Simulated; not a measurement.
# Hg2Nd2Cs2Se6, r2SCAN: a self-consistent calculation at fixed positions

Program: an electronic-structure code (development build), plane waves with its own PAW datasets. The cell matches entry 4313799 of the Crystallography Open Database, at 1.044 times its volume per atom.

## Input

Lengths are in Å, energies in eV and positions fractional. Keys for the starting density, mixing and convergence are left out.

```yaml
crystal:
  lattice:
    - [4.3833, 0.0, 0.0]
    - [2.19165, -8.00377, 0.0]
    - [0.0, 0.0, -11.361659]
  atoms:
    - { symbol: Hg, position: [0.45548, 0.08904, 0.75] }
    - { symbol: Hg, position: [0.54452, 0.91096, 0.25] }
    - { symbol: Nd, position: [0.0, 0.0, 0.0] }
    - { symbol: Nd, position: [0.0, 0.0, 0.5] }
    - { symbol: Cs, position: [0.7432, 0.5136, 0.75] }
    - { symbol: Cs, position: [0.2568, 0.4864, 0.25] }
    - { symbol: Se, position: [0.37569, 0.24862, 0.95219] }
    - { symbol: Se, position: [0.62431, 0.75138, 0.45219] }
    - { symbol: Se, position: [0.62431, 0.75138, 0.04781] }
    - { symbol: Se, position: [0.37569, 0.24862, 0.54781] }
    - { symbol: Se, position: [0.06176, 0.87648, 0.75] }
    - { symbol: Se, position: [0.93824, 0.12352, 0.25] }
kpoints:
  mp_grid: { grid: [4, 3, 2], shift: [0.0, 0.5, 0.5] }
magnetization:
  spin_polarized: false
scf:
  occupations: { method: gaussian, width: 0.1823 }
  lower_state_search: standard
hamiltonian:
  pseudopotentials: { kind: paw }
  xc: r2scan
basis:
  ecutwfc: 500
```

## Result

- Free energy: -86598.1854 eV per cell, -7216.5154 eV per atom (its zero depends on the PAW datasets)
- Energy extrapolated to zero smearing: -86597.9483 eV per cell
- Valence electrons: 182
- k-points at the start of the run: 7
- Spin: not polarised

Electrons near each atom are the smooth valence density's integral over a sphere (radii in Å: Hg 1.40, Nd 1.40, Cs 1.40, Se 1.40). The spheres may overlap, only waves up to 11 Å⁻¹ are summed, and the values aren't ionic charges.

| Atom | Electrons |
|---|---|
| Hg 1 | 18.61 |
| Hg 2 | 18.61 |
| Nd 3 | 11.42 |
| Nd 4 | 11.42 |
| Cs 5 | 6.68 |
| Cs 6 | 6.68 |
| Se 7 | 15.05 |
| Se 8 | 15.05 |
| Se 9 | 15.05 |
| Se 10 | 15.05 |
| Se 11 | 15.06 |
| Se 12 | 15.06 |

Long-wave Fourier components of the smooth valence density, as its integral over the cell times exp(-iG·r), in electrons:

| h k l | d, Å | Re | Im |
|---|---|---|---|
| 0 1 0 | 8.004 | 63.0 | 0.00 |
| 0 1 1 | 6.543 | 14.7 | 0.00 |
| 0 1 -1 | 6.543 | -14.7 | 0.00 |
| 0 0 2 | 5.681 | -6.78 | 0.00 |
| 0 1 2 | 4.633 | -16.1 | 0.00 |
| 0 1 -2 | 4.633 | -16.1 | 0.00 |
| 1 0 0 | 4.228 | -25.1 | 0.00 |
| 1 1 0 | 4.228 | -25.1 | 0.00 |
| 0 2 0 | 4.002 | -10.9 | 0.00 |
| 1 0 1 | 3.962 | 19.3 | 0.00 |
| 1 0 -1 | 3.962 | -19.3 | 0.00 |
| 1 1 1 | 3.962 | -19.3 | 0.00 |
| 1 1 -1 | 3.962 | 19.3 | 0.00 |
| 0 2 1 | 3.775 | 3.07 | 0.00 |

This state isn't known to be the ground state.
